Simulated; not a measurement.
# La2Cu2P2O2, r2SCAN +U: a self-consistent calculation at fixed positions

Program: an electronic-structure code (development build), plane waves with its own PAW datasets. The cell is a known structure type with other elements put in, at an estimated volume. It was generated, and needn't be a real material.

## Input

Lengths are in Å, energies in eV and positions fractional. Keys for the starting density, mixing and convergence are left out.

```yaml
crystal:
  lattice:
    - [3.988914, 0.0, 0.0]
    - [0.0, 3.988914, 0.0]
    - [0.0, 0.0, 8.675891]
  atoms:
    - { symbol: La, position: [0.25, 0.25, 0.66522] }
    - { symbol: La, position: [0.75, 0.75, 0.33478] }
    - { symbol: Cu, position: [0.75, 0.25, 0.0] }
    - { symbol: Cu, position: [0.25, 0.75, 0.0] }
    - { symbol: P, position: [0.25, 0.25, 0.1782] }
    - { symbol: P, position: [0.75, 0.75, 0.8218] }
    - { symbol: O, position: [0.75, 0.25, 0.5] }
    - { symbol: O, position: [0.25, 0.75, 0.5] }
kpoints:
  mp_grid: { grid: [5, 5, 2], shift: [0.5, 0.5, 0.5] }
magnetization:
  spin_polarized: false
scf:
  occupations: { method: methfessel_paxton, width: 0.1599 }
  lower_state_search: "off"
hamiltonian:
  pseudopotentials: { kind: paw }
  xc: r2scan
  hubbard:
    projectors: all-electron-ortho-atomic
    sites: [{ species: Cu, l: d, u_eff: 6.39 }]
basis:
  ecutwfc: 500
```

## Result

- Free energy: -28454.7244 eV per cell, -3556.8406 eV per atom (its zero depends on the PAW datasets)
- Energy extrapolated to zero smearing: -28454.7242 eV per cell
- Valence electrons: 82
- k-points at the start of the run: 6
- Spin: not polarised

Electrons near each atom are the smooth valence density's integral over a sphere (radii in Å: La 1.40, Cu 1.40, P 1.39, O 0.95). The spheres may overlap, only waves up to 11 Å⁻¹ are summed, and the values aren't ionic charges.

| Atom | Electrons |
|---|---|
| La 1 | 8.20 |
| La 2 | 8.20 |
| Cu 3 | 18.50 |
| Cu 4 | 18.50 |
| P 5 | 4.49 |
| P 6 | 4.49 |
| O 7 | 5.67 |
| O 8 | 5.67 |

Eigenvalues of the Hubbard occupation matrices (for one spin):

- Cu 3 3d: 0.97 0.97 0.98 0.99 0.99
- Cu 4 3d: 0.97 0.97 0.98 0.99 0.99

Long-wave Fourier components of the smooth valence density, as its integral over the cell times exp(-iG·r), in electrons:

| h k l | d, Å | Re | Im |
|---|---|---|---|
| 0 0 1 | 8.676 | 19.1 | 0.00 |
| 0 0 2 | 4.338 | 33.9 | 0.00 |
| 0 1 1 | 3.624 | 4.60 | 0.00 |
| 0 1 -1 | 3.624 | -4.60 | 0.00 |
| 1 0 1 | 3.624 | 4.60 | 0.00 |
| 1 0 -1 | 3.624 | -4.60 | 0.00 |
| 0 1 2 | 2.936 | -9.39 | 0.00 |
| 0 1 -2 | 2.936 | 9.39 | 0.00 |
| 1 0 2 | 2.936 | -9.39 | 0.00 |
| 1 0 -2 | 2.936 | 9.39 | 0.00 |
| 0 0 3 | 2.892 | 24.1 | 0.00 |
| 1 1 0 | 2.821 | 27.0 | 0.00 |
| 1 -1 0 | 2.821 | -27.0 | 0.00 |
| 1 1 1 | 2.682 | 21.5 | 0.00 |

This state isn't known to be the ground state.
